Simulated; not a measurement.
# CuO2Ca2Br2, r2SCAN: a self-consistent calculation at fixed positions

Program: an electronic-structure code (development build), plane waves with its own PAW datasets. The cell is a crystal's, with a point defect. It was generated, and needn't be a real material.

## Input

Lengths are in Å, energies in eV and positions fractional. Keys for the starting density, mixing and convergence are left out.

```yaml
crystal:
  lattice:
    - [-0.003152, 3.751224, -0.004485]
    - [3.780226, -0.003152, -0.001388]
    - [1.891629, 1.884027, -8.421555]
  atoms:
    - { symbol: Cu, position: [0.000534, 0.999325, 0.005453] }
    - { symbol: O, position: [0.499135, 0.001208, 0.005204] }
    - { symbol: O, position: [0.005246, 0.513788, 0.999198] }
    - { symbol: Ca, position: [0.406512, 0.413937, 0.177721] }
    - { symbol: Br, position: [0.595268, 0.597805, 0.817977] }
    - { symbol: Br, position: [0.191266, 0.18386, 0.65601] }
    - { symbol: Ca, position: [0.810899, 0.823411, 0.334976] }
kpoints:
  mp_grid: { grid: [5, 5, 2], shift: [0.0, 0.5, 0.5] }
magnetization:
  spin_polarized: false
scf:
  occupations: { method: fermi_dirac, width: 0.0511 }
  lower_state_search: "off"
hamiltonian:
  pseudopotentials: { kind: paw }
  xc: r2scan
basis:
  ecutwfc: 500
```

## Result

- Free energy: -16992.7297 eV per cell, -2427.5328 eV per atom (its zero depends on the PAW datasets)
- Energy extrapolated to zero smearing: -16992.6922 eV per cell
- Valence electrons: 65
- k-points at the start of the run: 25
- Spin: not polarised

Electrons near each atom are the smooth valence density's integral over a sphere (radii in Å: Cu 1.40, O 0.95, Ca 1.40, Br 1.40). The spheres may overlap, only waves up to 11 Å⁻¹ are summed, and the values aren't ionic charges.

| Atom | Electrons |
|---|---|
| Cu 1 | 19.66 |
| O 2 | 5.70 |
| O 3 | 5.69 |
| Ca 4 | 8.77 |
| Br 5 | 6.03 |
| Br 6 | 6.01 |
| Ca 7 | 8.55 |

Long-wave Fourier components of the smooth valence density, as its integral over the cell times exp(-iG·r), in electrons:

| h k l | d, Å | Re | Im |
|---|---|---|---|
| 0 0 1 | 8.419 | 28.3 | -5.69 |
| 0 0 2 | 4.209 | 14.3 | -1.85 |
| 0 1 1 | 3.689 | 12.4 | -0.77 |
| 0 1 0 | 3.688 | 11.4 | 1.51 |
| 1 0 1 | 3.663 | 12.8 | -1.23 |
| 1 0 0 | 3.660 | 10.8 | 0.66 |
| 0 1 2 | 3.136 | 6.89 | 1.38 |
| 0 1 -1 | 3.134 | 7.04 | -1.47 |
| 1 0 2 | 3.122 | 6.68 | 1.14 |
| 1 0 -1 | 3.115 | 7.33 | -2.73 |
| 0 0 3 | 2.806 | 22.7 | -1.23 |
| 1 -1 0 | 2.665 | 19.8 | 0.18 |
| 1 1 1 | 2.660 | 19.6 | 0.59 |
| 1 -1 1 | 2.542 | 5.46 | -5.77 |

This state isn't known to be the ground state.
